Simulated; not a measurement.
# PdTiCl2, a composed functional: a self-consistent calculation at fixed positions

Program: an electronic-structure code (development build), plane waves with its own PAW datasets. The cell is a known structure type with other elements put in, at an estimated volume. It was generated, and needn't be a real material.

## Input

Lengths are in Å, energies in eV and positions fractional. Keys for the starting density, mixing and convergence are left out.

```yaml
crystal:
  lattice:
    - [1.79140083, 3.1027942, 0.0]
    - [-1.79140083, 3.1027942, 0.0]
    - [0.0, -2.0685298, 7.5056228]
  atoms:
    - { symbol: Pd, position: [0.0, 0.0, 0.0] }
    - { symbol: Ti, position: [0.5, 0.5, 0.5] }
    - { symbol: Cl, position: [0.11215, 0.11215, 0.33645] }
    - { symbol: Cl, position: [0.88785, 0.88785, 0.66355] }
kpoints:
  mp_grid: { grid: [6, 6, 3], shift: [0.5, 0.5, 0.5] }
magnetization:
  spin_polarized: false
scf:
  occupations: { method: fermi_dirac }
  lower_state_search: "off"
hamiltonian:
  pseudopotentials: { kind: paw }
  xc: { exchange: b88, correlation: lda }
basis:
  ecutwfc: 420
```

## Result

- Free energy: -11775.7180 eV per cell, -2943.9295 eV per atom (its zero depends on the PAW datasets)
- Energy extrapolated to zero smearing: -11775.6534 eV per cell
- Valence electrons: 44
- k-points at the start of the run: 33
- Spin: not polarised

Electrons near each atom are the smooth valence density's integral over a sphere (radii in Å: Pd 1.40, Ti 1.40, Cl 1.28). The spheres may overlap, only waves up to 11 Å⁻¹ are summed, and the values aren't ionic charges.

| Atom | Electrons |
|---|---|
| Pd 1 | 17.04 |
| Ti 2 | 11.16 |
| Cl 3 | 6.44 |
| Cl 4 | 6.44 |

Long-wave Fourier components of the smooth valence density, as its integral over the cell times exp(-iG·r), in electrons:

| h k l | d, Å | Re | Im |
|---|---|---|---|
| 0 0 1 | 7.506 | -0.51 | 0.00 |
| 0 0 2 | 3.753 | 18.1 | 0.00 |
| 1 0 0 | 3.074 | 9.93 | 0.00 |
| 1 1 -1 | 3.074 | 9.93 | 0.00 |
| 0 1 0 | 3.074 | 9.93 | 0.00 |
| 0 1 -1 | 2.991 | 20.1 | 0.00 |
| 1 0 -1 | 2.991 | 20.1 | 0.00 |
| 1 1 0 | 2.991 | 20.1 | 0.00 |
| 1 0 1 | 2.717 | 11.8 | 0.00 |
| 0 1 1 | 2.717 | 11.8 | 0.00 |
| 1 1 -2 | 2.717 | 11.8 | 0.00 |
| 0 1 -2 | 2.555 | -1.28 | 0.00 |
| 1 0 -2 | 2.555 | -1.28 | 0.00 |
| 1 1 1 | 2.555 | -1.28 | 0.00 |

This state isn't known to be the ground state.
